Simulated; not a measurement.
# Pd2Eu2Tl4, r2SCAN: a self-consistent calculation at fixed positions

Program: an electronic-structure code (development build), plane waves with its own PAW datasets. The cell is disordered. It was generated, and needn't be a real material.

## Input

Lengths are in Å, energies in eV and positions fractional. Keys for the starting density, mixing and convergence are left out.

```yaml
crystal:
  lattice:
    - [5.788038, 0.683326, -0.130293]
    - [-0.70199, 5.958148, -0.047106]
    - [-0.341319, 0.83553, 5.781845]
  atoms:
    - { symbol: Pd, position: [0.887596, 0.398001, 0.947892] }
    - { symbol: Pd, position: [0.120775, 0.011209, 0.121198] }
    - { symbol: Eu, position: [0.030766, 0.399239, 0.453183] }
    - { symbol: Eu, position: [0.860508, 0.873196, 0.664622] }
    - { symbol: Tl, position: [0.407592, 0.382579, 0.098194] }
    - { symbol: Tl, position: [0.370189, 0.808908, 0.819583] }
    - { symbol: Tl, position: [0.535916, 0.446872, 0.616165] }
    - { symbol: Tl, position: [0.715834, 0.772253, 0.171649] }
kpoints:
  mp_grid: { grid: [3, 3, 3], shift: [0.5, 0.0, 0.0] }
magnetization:
  spin_polarized: false
scf:
  occupations: { method: methfessel_paxton, width: 0.0645 }
hamiltonian:
  pseudopotentials: { kind: paw }
  xc: r2scan
basis:
  ecutwfc: 500
```

## Result

- Free energy: -77351.1105 eV per cell, -9668.8888 eV per atom (its zero depends on the PAW datasets)
- Energy extrapolated to zero smearing: -77351.1089 eV per cell
- Valence electrons: 122
- k-points at the start of the run: 14
- Spin: not polarised

Electrons near each atom are the smooth valence density's integral over a sphere (radii in Å: Pd 1.40, Eu 1.40, Tl 1.40). The spheres may overlap, only waves up to 11 Å⁻¹ are summed, and the values aren't ionic charges.

| Atom | Electrons |
|---|---|
| Pd 1 | 17.31 |
| Pd 2 | 17.26 |
| Eu 3 | 14.79 |
| Eu 4 | 14.81 |
| Tl 5 | 11.41 |
| Tl 6 | 11.53 |
| Tl 7 | 11.52 |
| Tl 8 | 11.50 |

Long-wave Fourier components of the smooth valence density, as its integral over the cell times exp(-iG·r), in electrons:

| h k l | d, Å | Re | Im |
|---|---|---|---|
| 0 1 0 | 5.939 | -11.2 | 1.09 |
| 1 0 0 | 5.818 | 17.4 | 6.71 |
| 0 0 1 | 5.782 | 16.3 | 3.39 |
| 0 1 1 | 4.470 | -1.33 | -4.65 |
| 1 0 -1 | 4.239 | 8.21 | 0.86 |
| 1 1 0 | 4.176 | 0.33 | -16.7 |
| 1 -1 0 | 4.137 | 17.5 | 0.10 |
| 1 0 1 | 3.976 | -9.17 | -10.6 |
| 0 1 -1 | 3.878 | 15.6 | 2.03 |
| 1 -1 -1 | 3.620 | 0.20 | 3.29 |
| 1 1 1 | 3.474 | 3.81 | -8.45 |
| 1 1 -1 | 3.303 | 9.91 | -25.7 |
| 1 -1 1 | 3.156 | -3.61 | -21.5 |
| 0 2 0 | 2.970 | 11.8 | 45.7 |

This state isn't known to be the ground state.
